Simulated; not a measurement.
# Ir2Mn4, a composed functional: a self-consistent calculation at fixed positions

Program: an electronic-structure code (development build), plane waves with its own PAW datasets. The cell is a known structure type with other elements put in, at an estimated volume. It was generated, and needn't be a real material.

## Input

Lengths are in Å, energies in eV and positions fractional. Keys for the starting density, mixing and convergence are left out.

```yaml
crystal:
  lattice:
    - [0.0, 3.385988, 3.385988]
    - [3.385988, 0.0, 3.385988]
    - [3.385988, 3.385988, 0.0]
  atoms:
    - { symbol: Ir, position: [0.0, 0.0, 0.0] }
    - { symbol: Ir, position: [0.25, 0.25, 0.25] }
    - { symbol: Mn, position: [0.625, 0.625, 0.625] }
    - { symbol: Mn, position: [0.125, 0.625, 0.625] }
    - { symbol: Mn, position: [0.625, 0.625, 0.125] }
    - { symbol: Mn, position: [0.625, 0.125, 0.625] }
kpoints:
  mp_grid: { grid: [5, 5, 5], shift: [0.0, 0.0, 0.0] }
magnetization:
  spin_polarized: false
scf:
  occupations: { method: gaussian, width: 0.0126 }
  lower_state_search: "off"
hamiltonian:
  pseudopotentials: { kind: paw }
  xc: { exchange: r2scan, correlation: pbe }
basis:
  ecutwfc: 500
```

## Result

- Free energy: -39504.6312 eV per cell, -6584.1052 eV per atom (its zero depends on the PAW datasets)
- Energy extrapolated to zero smearing: -39504.6303 eV per cell
- Valence electrons: 94
- k-points at the start of the run: 10
- Spin: not polarised

Electrons near each atom are the smooth valence density's integral over a sphere (radii in Å: Ir 1.40, Mn 1.40). The spheres may overlap, only waves up to 11 Å⁻¹ are summed, and the values aren't ionic charges.

| Atom | Electrons |
|---|---|
| Ir 1 | 15.90 |
| Ir 2 | 15.90 |
| Mn 3 | 15.06 |
| Mn 4 | 15.06 |
| Mn 5 | 15.06 |
| Mn 6 | 15.06 |

Long-wave Fourier components of the smooth valence density, as its integral over the cell times exp(-iG·r), in electrons:

| h k l | d, Å | Re | Im |
|---|---|---|---|
| 1 1 1 | 3.910 | -4.63 | -4.63 |
| 0 1 0 | 3.910 | -4.63 | 4.63 |
| 1 0 0 | 3.910 | -4.63 | 4.63 |
| 0 0 1 | 3.910 | -4.63 | 4.63 |
| 1 2 1 | 2.394 | 15.3 | 0.00 |
| 2 1 1 | 2.394 | 15.3 | 0.00 |
| 0 1 -1 | 2.394 | 15.3 | 0.00 |
| 1 0 -1 | 2.394 | 15.3 | 0.00 |
| 1 1 2 | 2.394 | 15.3 | 0.00 |
| 1 -1 0 | 2.394 | 15.3 | 0.00 |
| 0 1 2 | 2.042 | 16.5 | 16.5 |
| 0 2 1 | 2.042 | 16.5 | 16.5 |
| 1 0 2 | 2.042 | 16.5 | 16.5 |
| 1 1 -1 | 2.042 | 16.5 | -16.5 |

This state isn't known to be the ground state.
